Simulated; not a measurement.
# K4, r2SCAN: a self-consistent calculation at fixed positions

Program: an electronic-structure code (development build), plane waves with its own PAW datasets. The cell is a known structure type with other elements put in, at an estimated volume, with no exact symmetry. It was generated, and needn't be a real material.

## Input

Lengths are in Å, energies in eV and positions fractional. Keys for the starting density, mixing and convergence are left out.

```yaml
crystal:
  lattice:
    - [-2.67237031, 2.67236042, 5.34470896]
    - [2.67232677, -2.67231886, 5.34466641]
    - [2.67233964, 2.67233073, 0.0]
  atoms:
    - { symbol: K, position: [0.048198, 0.005753, 0.964045] }
    - { symbol: K, position: [0.042044, 0.465559, 0.58579] }
    - { symbol: K, position: [0.549543, 0.990474, 0.536189] }
    - { symbol: K, position: [0.558192, 0.521606, 0.047689] }
kpoints:
  mp_grid: { grid: [3, 3, 5], shift: [0.0, 0.0, 0.5] }
magnetization:
  spin_polarized: false
scf:
  occupations: { method: fermi_dirac }
  lower_state_search: "off"
hamiltonian:
  pseudopotentials: { kind: paw }
  xc: r2scan
basis:
  ecutwfc: 500
```

## Result

- Free energy: -6167.4521 eV per cell, -1541.8630 eV per atom (its zero depends on the PAW datasets)
- Energy extrapolated to zero smearing: -6167.4012 eV per cell
- Valence electrons: 36
- k-points at the start of the run: 23
- Spin: not polarised

Electrons near each atom are the smooth valence density's integral over a sphere (radii in Å: K 1.40). The spheres may overlap, only waves up to 11 Å⁻¹ are summed, and the values aren't ionic charges.

| Atom | Electrons |
|---|---|
| K 1 | 7.88 |
| K 2 | 7.88 |
| K 3 | 7.88 |
| K 4 | 7.88 |

Long-wave Fourier components of the smooth valence density, as its integral over the cell times exp(-iG·r), in electrons:

| h k l | d, Å | Re | Im |
|---|---|---|---|
| 1 0 0 | 6.171 | 0.26 | 0.77 |
| 0 1 0 | 6.171 | 0.23 | -0.42 |
| 1 1 0 | 5.345 | -1.03 | -3.59 |
| 1 -1 0 | 3.779 | 0.70 | 1.94 |
| 0 0 1 | 3.779 | 0.56 | 3.85 |
| 2 1 0 | 3.223 | 0.25 | -0.33 |
| 1 0 -1 | 3.223 | -0.53 | -4.20 |
| 1 0 1 | 3.223 | 1.97 | 3.95 |
| 0 1 1 | 3.223 | 0.20 | 2.44 |
| 1 2 0 | 3.223 | 0.68 | 3.09 |
| 0 1 -1 | 3.223 | -1.34 | -0.10 |
| 2 0 0 | 3.086 | 16.6 | -11.9 |
| 1 1 -1 | 3.086 | 18.9 | -1.47 |
| 1 1 1 | 3.086 | 17.4 | -9.43 |

This state isn't known to be the ground state.
